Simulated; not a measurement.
# Si2Ru3Er, PBE: a self-consistent calculation at fixed positions

Program: an electronic-structure code (development build), plane waves with its own PAW datasets. The cell is disordered. It was generated, and needn't be a real material.

## Input

Lengths are in Å, energies in eV and positions fractional. Keys for the starting density, mixing and convergence are left out.

```yaml
crystal:
  lattice:
    - [4.80578, 0.431496, 0.6842]
    - [-0.467489, 3.395059, -0.401483]
    - [-0.648701, 0.330915, 6.058169]
  atoms:
    - { symbol: Si, position: [0.792861, 0.694278, 0.252723] }
    - { symbol: Si, position: [0.990323, 0.041839, 0.507603] }
    - { symbol: Ru, position: [0.38377, 0.998433, 0.71514] }
    - { symbol: Ru, position: [0.963296, 0.091627, 0.974823] }
    - { symbol: Ru, position: [0.771406, 0.540506, 0.70755] }
    - { symbol: Er, position: [0.292264, 0.532605, 0.280178] }
kpoints:
  mp_grid: { grid: [4, 5, 3], shift: [0.5, 0.5, 0.5] }
magnetization:
  spin_polarized: false
scf:
  occupations: { method: fermi_dirac }
  lower_state_search: "off"
hamiltonian:
  pseudopotentials: { kind: paw }
  xc: pbe
basis:
  ecutwfc: 420
```

## Result

- Free energy: -30990.8513 eV per cell, -5165.1419 eV per atom (its zero depends on the PAW datasets)
- Energy extrapolated to zero smearing: -30990.5402 eV per cell
- Valence electrons: 78
- k-points at the start of the run: 30
- Spin: not polarised

Electrons near each atom are the smooth valence density's integral over a sphere (radii in Å: Si 1.40, Ru 1.40, Er 1.40). The spheres may overlap, only waves up to 11 Å⁻¹ are summed, and the values aren't ionic charges.

| Atom | Electrons |
|---|---|
| Si 1 | 3.91 |
| Si 2 | 4.24 |
| Ru 3 | 15.11 |
| Ru 4 | 15.25 |
| Ru 5 | 15.41 |
| Er 6 | 20.39 |

Long-wave Fourier components of the smooth valence density, as its integral over the cell times exp(-iG·r), in electrons:

| h k l | d, Å | Re | Im |
|---|---|---|---|
| 0 0 1 | 6.091 | 0.39 | 7.43 |
| 1 0 0 | 4.861 | 3.11 | -7.97 |
| 1 0 1 | 3.869 | -6.36 | 2.92 |
| 1 0 -1 | 3.733 | 29.2 | 5.39 |
| 0 1 0 | 3.440 | -5.10 | 1.25 |
| 0 1 -1 | 3.055 | 7.65 | -22.6 |
| 0 0 2 | 3.045 | -21.5 | -0.74 |
| 0 1 1 | 2.939 | 12.2 | 9.77 |
| 1 -1 0 | 2.893 | 3.20 | 5.21 |
| 1 1 0 | 2.731 | 4.65 | -5.06 |
| 1 -1 1 | 2.676 | 31.7 | 1.14 |
| 1 0 2 | 2.624 | 22.2 | 14.2 |
| 1 -1 -1 | 2.554 | -18.5 | 12.0 |
| 1 0 -2 | 2.539 | 9.65 | 7.57 |

This state isn't known to be the ground state.
